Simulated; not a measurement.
# O8, r2SCAN: a self-consistent calculation at fixed positions

Program: an electronic-structure code (development build), plane waves with its own PAW datasets. The cell is strained, with displaced atoms. It was generated, and needn't be a real material.

## Input

Lengths are in Å, energies in eV and positions fractional. Keys for the starting density, mixing and convergence are left out.

```yaml
crystal:
  lattice:
    - [-2.134444, 2.939619, -3.363254]
    - [-2.126432, 0.01671, 3.372977]
    - [2.160427, 3.010082, 3.409169]
  atoms:
    - { symbol: O, position: [0.426594, 0.059903, 0.575469] }
    - { symbol: O, position: [0.418187, 0.581156, 0.046919] }
    - { symbol: O, position: [0.961001, 0.581617, 0.53618] }
    - { symbol: O, position: [0.937564, 0.061927, 0.051384] }
    - { symbol: O, position: [0.040195, 0.950308, 0.919597] }
    - { symbol: O, position: [0.035807, 0.376218, 0.486027] }
    - { symbol: O, position: [0.536722, 0.407204, 0.958994] }
    - { symbol: O, position: [0.496147, 0.877605, 0.481113] }
kpoints:
  mp_grid: { grid: [4, 5, 4], shift: [0.5, 0.5, 0.0] }
magnetization:
  spin_polarized: false
scf:
  occupations: { method: fermi_dirac, width: 0.055 }
  lower_state_search: "off"
hamiltonian:
  pseudopotentials: { kind: paw }
  xc: r2scan
basis:
  ecutwfc: 500
```

## Result

- Free energy: -4524.7236 eV per cell, -565.5905 eV per atom (its zero depends on the PAW datasets)
- Energy extrapolated to zero smearing: -4524.6984 eV per cell
- Valence electrons: 48
- k-points at the start of the run: 40
- Spin: not polarised

Electrons near each atom are the smooth valence density's integral over a sphere (radii in Å: O 0.95). The spheres may overlap, only waves up to 11 Å⁻¹ are summed, and the values aren't ionic charges.

| Atom | Electrons |
|---|---|
| O 1 | 6.01 |
| O 2 | 5.70 |
| O 3 | 6.18 |
| O 4 | 5.92 |
| O 5 | 5.92 |
| O 6 | 6.16 |
| O 7 | 5.70 |
| O 8 | 6.02 |

Long-wave Fourier components of the smooth valence density, as its integral over the cell times exp(-iG·r), in electrons:

| h k l | d, Å | Re | Im |
|---|---|---|---|
| 0 0 1 | 4.633 | -0.42 | 3.11 |
| 1 0 0 | 4.563 | 0.41 | -2.96 |
| 1 0 -1 | 3.622 | -1.64 | 1.27 |
| 0 1 0 | 3.602 | 1.09 | -0.06 |
| 1 -1 -1 | 3.379 | 15.5 | 1.14 |
| 0 1 1 | 3.320 | 0.73 | 0.47 |
| 1 -1 0 | 3.291 | 0.53 | 1.70 |
| 1 0 1 | 2.974 | -0.07 | 1.35 |
| 0 1 -1 | 2.527 | -0.03 | -2.65 |
| 1 1 0 | 2.517 | 1.58 | -2.37 |
| 1 -1 -2 | 2.384 | -2.66 | -0.40 |
| 2 -1 -1 | 2.354 | 1.47 | -0.65 |
| 0 0 2 | 2.317 | 21.9 | -2.24 |
| 1 1 1 | 2.295 | 22.8 | 3.48 |

This state isn't known to be the ground state.
